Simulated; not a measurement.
# LuRb5, r2SCAN: a self-consistent calculation at fixed positions

Program: an electronic-structure code (development build), plane waves with its own PAW datasets. The cell is a known structure type with other elements put in, at an estimated volume. It was generated, and needn't be a real material.

## Input

Lengths are in Å, energies in eV and positions fractional. Keys for the starting density, mixing and convergence are left out.

```yaml
crystal:
  lattice:
    - [0.0, 4.822699, 4.822699]
    - [4.822699, 0.0, 4.822699]
    - [4.822699, 4.822699, 0.0]
  atoms:
    - { symbol: Lu, position: [0.0, 0.0, 0.0] }
    - { symbol: Rb, position: [0.625, 0.625, 0.625] }
    - { symbol: Rb, position: [0.125, 0.625, 0.625] }
    - { symbol: Rb, position: [0.625, 0.625, 0.125] }
    - { symbol: Rb, position: [0.625, 0.125, 0.625] }
    - { symbol: Rb, position: [0.25, 0.25, 0.25] }
kpoints:
  mp_grid: { grid: [3, 3, 3], shift: [0.0, 0.0, 0.0] }
magnetization:
  spin_polarized: false
scf:
  occupations: { method: fermi_dirac }
  lower_state_search: "off"
hamiltonian:
  pseudopotentials: { kind: paw }
  xc: r2scan
basis:
  ecutwfc: 500
```

## Result

- Free energy: -31126.9125 eV per cell, -5187.8188 eV per atom (its zero depends on the PAW datasets)
- Energy extrapolated to zero smearing: -31126.7743 eV per cell
- Valence electrons: 70
- k-points at the start of the run: 4
- Spin: not polarised

Electrons near each atom are the smooth valence density's integral over a sphere (radii in Å: Lu 1.40, Rb 1.40). The spheres may overlap, only waves up to 11 Å⁻¹ are summed, and the values aren't ionic charges.

| Atom | Electrons |
|---|---|
| Lu 1 | 22.69 |
| Rb 2 | 7.54 |
| Rb 3 | 7.54 |
| Rb 4 | 7.54 |
| Rb 5 | 7.54 |
| Rb 6 | 7.50 |

Long-wave Fourier components of the smooth valence density, as its integral over the cell times exp(-iG·r), in electrons:

| h k l | d, Å | Re | Im |
|---|---|---|---|
| 0 0 1 | 5.569 | 12.3 | 2.73 |
| 0 1 0 | 5.569 | 12.3 | 2.73 |
| 1 0 0 | 5.569 | 12.3 | 2.73 |
| 1 1 1 | 5.569 | 12.3 | -2.73 |
| 0 1 1 | 4.823 | 14.6 | 0.00 |
| 1 0 1 | 4.823 | 14.6 | 0.00 |
| 1 1 0 | 4.823 | 14.6 | 0.00 |
| 0 1 -1 | 3.410 | 22.9 | 0.00 |
| 1 0 -1 | 3.410 | 22.9 | 0.00 |
| 1 1 2 | 3.410 | 22.9 | 0.00 |
| 1 -1 0 | 3.410 | 22.9 | 0.00 |
| 1 2 1 | 3.410 | 22.9 | 0.00 |
| 2 1 1 | 3.410 | 22.9 | 0.00 |
| 0 1 2 | 2.908 | 22.3 | 9.60 |

This state isn't known to be the ground state.
